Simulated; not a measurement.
# MoZnSr2O6PbTe, r2SCAN: a self-consistent calculation at fixed positions

Program: an electronic-structure code (development build), plane waves with its own PAW datasets. The cell is a stack of two films. It was generated, and needn't be a real material.

## Input

Lengths are in Å, energies in eV and positions fractional. Keys for the starting density, mixing and convergence are left out.

```yaml
crystal:
  lattice:
    - [5.064105, -0.013009, -0.026169]
    - [2.520786, 4.448242, -0.006761]
    - [-0.047203, 0.013171, 9.289685]
  atoms:
    - { symbol: Mo, position: [0.503042, 0.351789, 0.529196] }
    - { symbol: Zn, position: [0.857664, 0.693118, 0.229721] }
    - { symbol: Sr, position: [0.498207, 0.369975, 0.066341] }
    - { symbol: Sr, position: [0.178565, 0.034098, 0.390563] }
    - { symbol: O, position: [0.668329, 0.515638, 0.394499] }
    - { symbol: O, position: [0.010559, 0.344651, 0.076043] }
    - { symbol: O, position: [0.998554, 0.873985, 0.090113] }
    - { symbol: O, position: [0.678367, 0.016597, 0.373469] }
    - { symbol: O, position: [0.504342, 0.848991, 0.080628] }
    - { symbol: O, position: [0.159579, 0.51813, 0.38257] }
    - { symbol: Pb, position: [0.161304, 0.72858, 0.772415] }
    - { symbol: Te, position: [0.514015, 0.031367, 0.83043] }
kpoints:
  mp_grid: { grid: [4, 4, 2], shift: [0.5, 0.5, 0.5] }
magnetization:
  spin_polarized: false
scf:
  occupations: { method: fermi_dirac }
  lower_state_search: "off"
hamiltonian:
  pseudopotentials: { kind: paw }
  xc: r2scan
basis:
  ecutwfc: 500
```

## Result

- Free energy: -37725.4272 eV per cell, -3143.7856 eV per atom (its zero depends on the PAW datasets)
- Energy extrapolated to zero smearing: -37725.2754 eV per cell
- Valence electrons: 112
- k-points at the start of the run: 16
- Spin: not polarised

Electrons near each atom are the smooth valence density's integral over a sphere (radii in Å: Mo 1.40, Zn 1.40, Sr 1.40, O 0.95, Pb 1.40, Te 1.40). The spheres may overlap, only waves up to 11 Å⁻¹ are summed, and the values aren't ionic charges.

| Atom | Electrons |
|---|---|
| Mo 1 | 12.66 |
| Zn 2 | 11.96 |
| Sr 3 | 8.18 |
| Sr 4 | 8.11 |
| O 5 | 5.65 |
| O 6 | 5.44 |
| O 7 | 5.48 |
| O 8 | 5.65 |
| O 9 | 5.48 |
| O 10 | 5.67 |
| Pb 11 | 12.03 |
| Te 12 | 14.12 |

Long-wave Fourier components of the smooth valence density, as its integral over the cell times exp(-iG·r), in electrons:

| h k l | d, Å | Re | Im |
|---|---|---|---|
| 0 0 1 | 9.289 | 1.39 | -13.0 |
| 0 0 2 | 4.645 | -0.49 | 10.9 |
| 0 1 0 | 4.455 | 1.54 | 6.77 |
| 1 0 0 | 4.412 | -11.3 | -0.89 |
| 1 1 0 | 4.393 | -5.87 | 19.9 |
| 0 1 1 | 4.021 | 11.9 | 17.8 |
| 0 1 -1 | 4.012 | 6.77 | -1.47 |
| 1 0 -1 | 4.001 | -10.4 | 13.9 |
| 1 1 -1 | 3.983 | -2.22 | -10.7 |
| 1 0 1 | 3.970 | 17.5 | -12.7 |
| 1 1 1 | 3.960 | -17.0 | 4.29 |
| 0 1 2 | 3.220 | -7.33 | -11.5 |
| 1 0 -2 | 3.216 | -15.4 | 4.81 |
| 0 1 -2 | 3.211 | -7.76 | -31.9 |

This state isn't known to be the ground state.
